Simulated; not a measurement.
# In2ZnTe4, r2SCAN: a self-consistent calculation at fixed positions

Program: an electronic-structure code (development build), plane waves with its own PAW datasets. The cell is a slab in vacuum. It was generated, and needn't be a real material.

## Input

Lengths are in Å, energies in eV and positions fractional. Keys for the starting density, mixing and convergence are left out.

```yaml
crystal:
  lattice:
    - [6.295899, 0.0, 0.0]
    - [3.093323, 6.912418, 0.0]
    - [0.0, 0.0, 21.91090926]
  atoms:
    - { symbol: In, position: [0.604659, 0.770406, 0.51621441] }
    - { symbol: In, position: [0.315416, 0.372801, 0.44887569] }
    - { symbol: Zn, position: [0.01183, 0.968881, 0.38793461] }
    - { symbol: Te, position: [0.200651, 0.075982, 0.48415478] }
    - { symbol: Te, position: [0.920753, 0.676304, 0.41883825] }
    - { symbol: Te, position: [0.805254, 0.882899, 0.61206539] }
    - { symbol: Te, position: [0.508111, 0.47, 0.54782943] }
kpoints:
  mp_grid: { grid: [3, 3, 1], shift: [0.0, 0.5, 0.0] }
magnetization:
  spin_polarized: false
scf:
  occupations: { method: fermi_dirac }
  lower_state_search: "off"
hamiltonian:
  pseudopotentials: { kind: paw }
  xc: r2scan
efield:
  axis: 3
  dipole_correction: true
basis:
  ecutwfc: 500
```

## Result

- Free energy: -42527.1527 eV per cell, -6075.3075 eV per atom (its zero depends on the PAW datasets)
- Energy extrapolated to zero smearing: -42527.0539 eV per cell
- Valence electrons: 102
- k-points at the start of the run: 5
- Spin: not polarised

Electrons near each atom are the smooth valence density's integral over a sphere (radii in Å: In 1.40, Zn 1.40, Te 1.40). The spheres may overlap, only waves up to 11 Å⁻¹ are summed, and the values aren't ionic charges.

| Atom | Electrons |
|---|---|
| In 1 | 11.51 |
| In 2 | 11.46 |
| Zn 3 | 10.96 |
| Te 4 | 14.11 |
| Te 5 | 14.20 |
| Te 6 | 13.96 |
| Te 7 | 14.08 |

Long-wave Fourier components of the smooth valence density, as its integral over the cell times exp(-iG·r), in electrons:

| h k l | d, Å | Re | Im |
|---|---|---|---|
| 0 0 1 | 21.911 | -90.7 | -4.71 |
| 0 0 2 | 10.956 | 61.8 | 8.51 |
| 0 0 3 | 7.304 | -27.8 | -10.4 |
| 0 1 0 | 6.912 | 7.08 | 18.4 |
| 0 1 1 | 6.592 | -5.92 | -14.1 |
| 0 1 -1 | 6.592 | -1.68 | -14.6 |
| 0 1 2 | 5.846 | -0.50 | 4.52 |
| 0 1 -2 | 5.846 | -6.94 | 4.10 |
| 1 0 0 | 5.747 | 4.88 | 3.06 |
| 1 1 0 | 5.713 | -6.37 | 12.5 |
| 1 0 1 | 5.559 | -11.4 | -13.3 |
| 1 0 -1 | 5.559 | 10.1 | 13.6 |
| 1 1 1 | 5.528 | 4.94 | -7.63 |
| 1 1 -1 | 5.528 | 7.86 | -7.67 |

This state isn't known to be the ground state.
